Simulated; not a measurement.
# Cr2F6, a composed functional: a self-consistent calculation at fixed positions

Program: an electronic-structure code (development build), plane waves with its own PAW datasets. The cell is strained, with displaced atoms. It was generated, and needn't be a real material.

## Input

Lengths are in Å, energies in eV and positions fractional. Keys for the starting density, mixing and convergence are left out.

```yaml
crystal:
  lattice:
    - [2.587277, 4.264749, -0.004054]
    - [-2.6303, 4.289589, 0.012511]
    - [-0.000293, -2.847133, 4.437217]
  atoms:
    - { symbol: Cr, position: [0.957276, 0.077556, 0.006297] }
    - { symbol: Cr, position: [0.486648, 0.507914, 0.517893] }
    - { symbol: F, position: [0.905547, 0.572024, 0.759814] }
    - { symbol: F, position: [0.299451, 0.870229, 0.766864] }
    - { symbol: F, position: [0.621691, 0.2747, 0.79529] }
    - { symbol: F, position: [0.15268, 0.399916, 0.290135] }
    - { symbol: F, position: [0.762023, 0.171379, 0.291703] }
    - { symbol: F, position: [0.411744, 0.757104, 0.284183] }
kpoints:
  mp_grid: { grid: [3, 3, 2], shift: [0, 0, 0] }
magnetization:
  spin_polarized: false
scf:
  occupations: { method: fermi_dirac }
hamiltonian:
  pseudopotentials: { kind: paw }
  xc:
    exchange: hjs_pbesol
    correlation: pbesol
    exx: { coeff: 0.15, omega: 0.282 }
basis:
  ecutwfc: 420
```

## Result

The hybrid ran on the mesh above. Its free energy and density were then corrected to a 4×4×4 mesh, by adding the change that a PBEsol run showed between the two meshes.

- Free energy: -11515.1209 eV per cell, -1439.3901 eV per atom (its zero depends on the PAW datasets)
- Valence electrons: 70
- k-points at the start of the run: 10
- Spin: not polarised

Electrons near each atom are the smooth valence density's integral over a sphere (radii in Å: Cr 1.40, F 0.96). The spheres may overlap, only waves up to 11 Å⁻¹ are summed, and the values aren't ionic charges.

| Atom | Electrons |
|---|---|
| Cr 1 | 14.06 |
| Cr 2 | 14.78 |
| F 3 | 6.68 |
| F 4 | 6.73 |
| F 5 | 6.81 |
| F 6 | 6.80 |
| F 7 | 6.74 |
| F 8 | 6.68 |

Long-wave Fourier components of the smooth valence density, as its integral over the cell times exp(-iG·r), in electrons:

| h k l | d, Å | Re | Im |
|---|---|---|---|
| 0 0 1 | 4.440 | -1.66 | 1.03 |
| 0 1 0 | 4.249 | -5.31 | -6.23 |
| 1 0 0 | 4.202 | -2.84 | 1.69 |
| 1 1 -1 | 4.070 | -1.16 | -1.70 |
| 0 1 -1 | 3.702 | 23.6 | -3.36 |
| 1 0 -1 | 3.699 | 22.5 | 5.92 |
| 1 1 0 | 3.602 | 24.4 | -5.22 |
| 0 1 1 | 2.680 | 12.6 | -6.23 |
| 1 0 1 | 2.657 | 12.8 | 2.93 |
| 1 1 -2 | 2.625 | 14.1 | 1.11 |
| 1 -1 0 | 2.609 | -2.56 | 8.21 |
| 1 2 -1 | 2.512 | 5.33 | -4.82 |
| 2 1 -1 | 2.492 | 0.67 | 5.57 |
| 1 0 -2 | 2.288 | 1.91 | 2.66 |

This state isn't known to be the ground state.
